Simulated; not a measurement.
# AlMg3Ni, a composed functional: a self-consistent calculation at fixed positions

Program: an electronic-structure code (development build), plane waves with its own PAW datasets. The cell is a crystal's, with a point defect. It was generated, and needn't be a real material.

## Input

Lengths are in Å, energies in eV and positions fractional. Keys for the starting density, mixing and convergence are left out.

```yaml
crystal:
  lattice:
    - [-0.013883, 4.73824, 0.107328]
    - [4.677867, -0.013883, 0.009917]
    - [2.322383, 2.258194, -4.314789]
  atoms:
    - { symbol: Al, position: [0.981943, 0.058011, 0.978653] }
    - { symbol: Mg, position: [0.454591, 0.499164, 0.97764] }
    - { symbol: Mg, position: [0.248332, 0.72457, 0.545639] }
    - { symbol: Mg, position: [0.737283, 0.230378, 0.470838] }
    - { symbol: Ni, position: [0.715511, 0.659261, 0.483479] }
kpoints:
  mp_grid: { grid: [4, 4, 4], shift: [0.0, 0.5, 0.5] }
magnetization:
  spin_polarized: false
scf:
  occupations: { method: fermi_dirac }
  lower_state_search: "off"
hamiltonian:
  pseudopotentials: { kind: paw }
  xc: { exchange: r2scan, correlation: pbe }
basis:
  ecutwfc: 500
```

## Result

- Free energy: -12161.9818 eV per cell, -2432.3964 eV per atom (its zero depends on the PAW datasets)
- Energy extrapolated to zero smearing: -12161.9569 eV per cell
- Valence electrons: 51
- k-points at the start of the run: 32
- Spin: not polarised

Electrons near each atom are the smooth valence density's integral over a sphere (radii in Å: Al 1.40, Mg 1.40, Ni 1.38). The spheres may overlap, only waves up to 11 Å⁻¹ are summed, and the values aren't ionic charges.

| Atom | Electrons |
|---|---|
| Al 1 | 1.93 |
| Mg 2 | 9.05 |
| Mg 3 | 9.19 |
| Mg 4 | 9.34 |
| Ni 5 | 18.07 |

Long-wave Fourier components of the smooth valence density, as its integral over the cell times exp(-iG·r), in electrons:

| h k l | d, Å | Re | Im |
|---|---|---|---|
| 0 0 1 | 4.370 | -22.2 | 0.59 |
| 1 0 0 | 4.246 | -10.4 | 13.2 |
| 0 1 0 | 4.132 | -15.6 | 12.6 |
| 0 1 1 | 4.117 | -0.45 | -14.0 |
| 1 0 1 | 4.084 | 3.17 | -17.8 |
| 1 -1 0 | 3.338 | 6.53 | -1.12 |
| 1 1 1 | 3.317 | 2.20 | 12.3 |
| 1 -1 -1 | 2.691 | 8.46 | 6.01 |
| 1 1 0 | 2.689 | 10.8 | -4.84 |
| 1 -1 1 | 2.615 | 6.43 | 4.02 |
| 1 1 2 | 2.598 | 10.4 | -6.01 |
| 1 0 -1 | 2.534 | -7.49 | -13.4 |
| 0 1 -1 | 2.478 | 2.33 | -9.32 |
| 0 1 2 | 2.468 | -9.03 | 6.99 |

This state isn't known to be the ground state.
